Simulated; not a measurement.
# Ge2Ta2O8, r2SCAN: a self-consistent calculation at fixed positions

Program: an electronic-structure code (development build), plane waves with its own PAW datasets. The cell is a known structure type with other elements put in, at an estimated volume. It was generated, and needn't be a real material.

## Input

Lengths are in Å, energies in eV and positions fractional. Keys for the starting density, mixing and convergence are left out.

```yaml
crystal:
  lattice:
    - [4.890333, 0.0, 0.0]
    - [0.0, 5.216348, 0.0]
    - [-0.571293, 0.0, 5.037315]
  atoms:
    - { symbol: Ge, position: [0.5, 0.73345, 0.25] }
    - { symbol: Ge, position: [0.5, 0.26655, 0.75] }
    - { symbol: Ta, position: [0.0, 0.1945, 0.25] }
    - { symbol: Ta, position: [0.0, 0.8055, 0.75] }
    - { symbol: O, position: [0.2491, 0.4171, 0.3987] }
    - { symbol: O, position: [0.7509, 0.4171, 0.1013] }
    - { symbol: O, position: [0.7509, 0.5829, 0.6013] }
    - { symbol: O, position: [0.2491, 0.5829, 0.8987] }
    - { symbol: O, position: [0.2316, 0.0617, 0.0041] }
    - { symbol: O, position: [0.7684, 0.0617, 0.4959] }
    - { symbol: O, position: [0.7684, 0.9383, 0.9959] }
    - { symbol: O, position: [0.2316, 0.9383, 0.5041] }
kpoints:
  mp_grid: { grid: [4, 4, 4], shift: [0.0, 0.0, 0.0] }
magnetization:
  spin_polarized: false
scf:
  occupations: { method: fermi_dirac }
  lower_state_search: "off"
hamiltonian:
  pseudopotentials: { kind: paw }
  xc: r2scan
basis:
  ecutwfc: 500
```

## Result

- Free energy: -33045.8953 eV per cell, -2753.8246 eV per atom (its zero depends on the PAW datasets)
- Energy extrapolated to zero smearing: -33045.8500 eV per cell
- Valence electrons: 102
- k-points at the start of the run: 30
- Spin: not polarised

Electrons near each atom are the smooth valence density's integral over a sphere (radii in Å: Ge 1.40, Ta 1.40, O 0.95). The spheres may overlap, only waves up to 11 Å⁻¹ are summed, and the values aren't ionic charges.

| Atom | Electrons |
|---|---|
| Ge 1 | 12.62 |
| Ge 2 | 12.62 |
| Ta 3 | 12.79 |
| Ta 4 | 12.79 |
| O 5 | 5.84 |
| O 6 | 5.84 |
| O 7 | 5.84 |
| O 8 | 5.84 |
| O 9 | 5.85 |
| O 10 | 5.85 |
| O 11 | 5.85 |
| O 12 | 5.85 |

Long-wave Fourier components of the smooth valence density, as its integral over the cell times exp(-iG·r), in electrons:

| h k l | d, Å | Re | Im |
|---|---|---|---|
| 0 1 0 | 5.216 | 5.55 | 0.00 |
| 1 0 0 | 4.859 | -1.67 | 0.00 |
| 0 1 1 | 3.624 | -0.08 | 0.00 |
| 0 1 -1 | 3.624 | 0.08 | 0.00 |
| 1 1 0 | 3.555 | 9.30 | 0.00 |
| 1 -1 0 | 3.555 | 9.30 | 0.00 |
| 1 1 -1 | 3.025 | 31.7 | 0.00 |
| 1 -1 -1 | 3.025 | -31.7 | 0.00 |
| 1 1 1 | 2.798 | -29.0 | 0.00 |
| 1 -1 1 | 2.798 | 29.0 | 0.00 |
| 0 2 0 | 2.608 | -5.67 | 0.00 |
| 0 0 2 | 2.519 | -7.13 | 0.00 |
| 2 0 0 | 2.430 | -3.60 | 0.00 |
| 1 0 -2 | 2.347 | -4.68 | 0.00 |

This state isn't known to be the ground state.
